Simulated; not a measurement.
# As2Cu4, a composed functional: a self-consistent calculation at fixed positions

Program: an electronic-structure code (development build), plane waves with its own PAW datasets. The cell matches entry 1527863 of the Crystallography Open Database, at 0.974 times its volume per atom.

## Input

Lengths are in Å, energies in eV and positions fractional. Keys for the starting density, mixing and convergence are left out.

```yaml
crystal:
  lattice:
    - [3.75449, 0.0, 0.0]
    - [0.0, 3.75449, 0.0]
    - [0.0, 0.0, 5.889435]
  atoms:
    - { symbol: As, position: [0.0, 0.5, 0.709] }
    - { symbol: As, position: [0.5, 0.0, 0.291] }
    - { symbol: Cu, position: [0.0, 0.0, 0.0] }
    - { symbol: Cu, position: [0.5, 0.5, 0.0] }
    - { symbol: Cu, position: [0.0, 0.5, 0.303] }
    - { symbol: Cu, position: [0.5, 0.0, 0.697] }
kpoints:
  mp_grid: { grid: [5, 5, 3], shift: [0.0, 0.0, 0.5] }
magnetization:
  spin_polarized: false
scf:
  occupations: { method: cold, width: 0.034 }
  lower_state_search: "off"
hamiltonian:
  pseudopotentials: { kind: paw }
  xc:
    exchange: { pbe: { weight: 1.0, kappa: 0.773, mu: 0.26 } }
    correlation: pbe
basis:
  ecutwfc: 420
```

## Result

- Free energy: -36314.7141 eV per cell, -6052.4524 eV per atom (its zero depends on the PAW datasets)
- Energy extrapolated to zero smearing: -36314.7139 eV per cell
- Valence electrons: 106
- k-points at the start of the run: 12
- Spin: not polarised

Electrons near each atom are the smooth valence density's integral over a sphere (radii in Å: As 1.40, Cu 1.40). The spheres may overlap, only waves up to 11 Å⁻¹ are summed, and the values aren't ionic charges.

| Atom | Electrons |
|---|---|
| As 1 | 14.22 |
| As 2 | 14.22 |
| Cu 3 | 18.85 |
| Cu 4 | 18.85 |
| Cu 5 | 18.63 |
| Cu 6 | 18.63 |

Long-wave Fourier components of the smooth valence density, as its integral over the cell times exp(-iG·r), in electrons:

| h k l | d, Å | Re | Im |
|---|---|---|---|
| 0 0 1 | 5.889 | 16.9 | 0.00 |
| 0 1 1 | 3.166 | 0.00 | 8.10 |
| 0 1 -1 | 3.166 | 0.00 | -8.10 |
| 1 0 1 | 3.166 | 0.00 | -8.10 |
| 1 0 -1 | 3.166 | 0.00 | 8.10 |
| 0 0 2 | 2.945 | -11.1 | 0.00 |
| 1 1 0 | 2.655 | -18.4 | 0.00 |
| 1 -1 0 | 2.655 | -18.4 | 0.00 |
| 1 1 1 | 2.420 | 38.8 | 0.00 |
| 1 1 -1 | 2.420 | 38.8 | 0.00 |
| 1 -1 1 | 2.420 | 38.8 | 0.00 |
| 1 -1 -1 | 2.420 | 38.8 | 0.00 |
| 0 1 2 | 2.317 | 0.00 | -7.52 |
| 0 1 -2 | 2.317 | 0.00 | 7.52 |

This state isn't known to be the ground state.
